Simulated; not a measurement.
# HfSe4Ag2Cs2, r2SCAN: a self-consistent calculation at fixed positions

Program: an electronic-structure code (development build), plane waves with its own PAW datasets. The cell is disordered. It was generated, and needn't be a real material.

## Input

Lengths are in Å, energies in eV and positions fractional. Keys for the starting density, mixing and convergence are left out.

```yaml
crystal:
  lattice:
    - [7.258505, 0.714197, 4.696809]
    - [0.488374, 7.219559, -0.065621]
    - [-1.663232, -0.881201, 4.8991]
  atoms:
    - { symbol: Hf, position: [0.779954, 0.888417, 0.0493] }
    - { symbol: Se, position: [0.813028, 0.479902, 0.740146] }
    - { symbol: Se, position: [0.942055, 0.84149, 0.473754] }
    - { symbol: Se, position: [0.102926, 0.091647, 0.66583] }
    - { symbol: Se, position: [0.686012, 0.31785, 0.131673] }
    - { symbol: Ag, position: [0.4073, 0.989156, 0.293697] }
    - { symbol: Ag, position: [0.570516, 0.098516, 0.72862] }
    - { symbol: Cs, position: [0.434529, 0.64312, 0.687046] }
    - { symbol: Cs, position: [0.150202, 0.385757, 0.218839] }
kpoints:
  mp_grid: { grid: [2, 3, 4], shift: [0.5, 0.5, 0.0] }
magnetization:
  spin_polarized: false
scf:
  occupations: { method: fermi_dirac }
  lower_state_search: "off"
hamiltonian:
  pseudopotentials: { kind: paw }
  xc: r2scan
basis:
  ecutwfc: 500
```

## Result

- Free energy: -64227.5781 eV per cell, -7136.3976 eV per atom (its zero depends on the PAW datasets)
- Energy extrapolated to zero smearing: -64227.4981 eV per cell
- Valence electrons: 146
- k-points at the start of the run: 12
- Spin: not polarised

Electrons near each atom are the smooth valence density's integral over a sphere (radii in Å: Hf 1.40, Se 1.40, Ag 1.40, Cs 1.40). The spheres may overlap, only waves up to 11 Å⁻¹ are summed, and the values aren't ionic charges.

| Atom | Electrons |
|---|---|
| Hf 1 | 23.49 |
| Se 2 | 14.85 |
| Se 3 | 14.93 |
| Se 4 | 14.90 |
| Se 5 | 14.86 |
| Ag 6 | 17.95 |
| Ag 7 | 17.89 |
| Cs 8 | 6.69 |
| Cs 9 | 6.69 |

Long-wave Fourier components of the smooth valence density, as its integral over the cell times exp(-iG·r), in electrons:

| h k l | d, Å | Re | Im |
|---|---|---|---|
| 1 0 0 | 8.301 | -2.97 | 36.7 |
| 0 1 0 | 6.969 | 39.8 | -3.88 |
| 1 1 0 | 5.909 | -15.3 | 8.90 |
| 0 0 1 | 4.968 | 0.97 | 6.71 |
| 1 -1 0 | 4.905 | -2.59 | -17.0 |
| 1 0 1 | 4.856 | -16.6 | 34.6 |
| 0 1 -1 | 4.589 | -13.5 | 3.27 |
| 1 -1 1 | 4.232 | 1.58 | 19.4 |
| 2 0 0 | 4.151 | -6.28 | 4.44 |
| 2 1 0 | 3.901 | -19.6 | 1.50 |
| 1 0 -1 | 3.845 | -3.82 | 19.8 |
| 1 1 -1 | 3.830 | -14.5 | 6.81 |
| 1 1 1 | 3.775 | 7.35 | 17.9 |
| 2 0 1 | 3.693 | -21.7 | 5.96 |

This state isn't known to be the ground state.
